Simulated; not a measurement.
# Cr2O6Sr2, PBE: a self-consistent calculation at fixed positions

Program: an electronic-structure code (development build), plane waves with its own PAW datasets. The cell is a known structure type with other elements put in, at an estimated volume. It was generated, and needn't be a real material.

## Input

Lengths are in Å, energies in eV and positions fractional. Keys for the starting density, mixing and convergence are left out.

```yaml
crystal:
  lattice:
    - [3.7458907, 0.0, 0.0]
    - [0.0, 3.7458907, 0.0]
    - [0.0, 0.0, 7.49178139]
  symmetry: { detect: false, time_reversal: true }
  atoms:
    - { symbol: Cr, position: [0.0, 0.0, 0.0], spin: 2.0 }
    - { symbol: Cr, position: [0.0, 0.0, 0.5], spin: 2.0 }
    - { symbol: O, position: [0.5, 0.0, 0.0] }
    - { symbol: O, position: [0.5, 0.0, 0.5] }
    - { symbol: O, position: [0.0, 0.5, 0.0] }
    - { symbol: O, position: [0.0, 0.5, 0.5] }
    - { symbol: O, position: [0.0, 0.0, 0.25] }
    - { symbol: O, position: [0.0, 0.0, 0.75] }
    - { symbol: Sr, position: [0.5, 0.5, 0.25] }
    - { symbol: Sr, position: [0.5, 0.5, 0.75] }
kpoints:
  mp_grid: { grid: [5, 5, 3], shift: [0.5, 0.5, 0.0] }
magnetization:
  spin_polarized: true
scf:
  occupations: { method: fermi_dirac, width: 0.0754 }
hamiltonian:
  pseudopotentials: { kind: paw }
  xc: pbe
basis:
  ecutwfc: 420
```

## Result

- Free energy: -17257.3063 eV per cell, -1725.7306 eV per atom (its zero depends on the PAW datasets)
- Energy extrapolated to zero smearing: -17257.2558 eV per cell
- Valence electrons: 84
- k-points at the start of the run: 38
- Spin: collinear
- Total spin moment of the cell: about 0.0 μB

Electrons near each atom are the smooth valence density's integral over a sphere (radii in Å: Cr 1.40, O 0.95, Sr 1.40). The spheres may overlap, only waves up to 11 Å⁻¹ are summed, and the values aren't ionic charges. The spin moments are the program's own, from other spheres that don't overlap.

| Atom | Electrons | Spin moment, μB |
|---|---|---|
| Cr 1 | 15.16 | 1.41 |
| Cr 2 | 15.15 | -1.41 |
| O 3 | 5.77 | 0.01 |
| O 4 | 5.77 | -0.01 |
| O 5 | 5.77 | 0.01 |
| O 6 | 5.77 | -0.01 |
| O 7 | 5.78 | 0.00 |
| O 8 | 5.78 | 0.00 |
| Sr 9 | 8.16 | 0.00 |
| Sr 10 | 8.16 | 0.00 |

Long-wave Fourier components of the smooth valence density, as its integral over the cell times exp(-iG·r), in electrons:

| h k l | d, Å | Re | Im |
|---|---|---|---|
| 0 1 0 | 3.746 | 19.2 | 0.00 |
| 1 0 0 | 3.746 | 19.2 | 0.00 |
| 0 0 2 | 3.746 | 19.2 | 0.00 |
| 1 1 0 | 2.649 | 16.6 | 0.00 |
| 1 -1 0 | 2.649 | 16.6 | 0.00 |
| 0 1 2 | 2.649 | 16.5 | 0.00 |
| 0 1 -2 | 2.649 | 16.5 | 0.00 |
| 1 0 2 | 2.649 | 16.5 | 0.00 |
| 1 0 -2 | 2.649 | 16.5 | 0.00 |
| 1 1 2 | 2.163 | -11.5 | 0.00 |
| 1 1 -2 | 2.163 | -11.5 | 0.00 |
| 1 -1 2 | 2.163 | -11.5 | 0.00 |
| 1 -1 -2 | 2.163 | -11.5 | 0.00 |
| 0 2 0 | 1.873 | 32.5 | 0.00 |

This state isn't known to be the ground state.
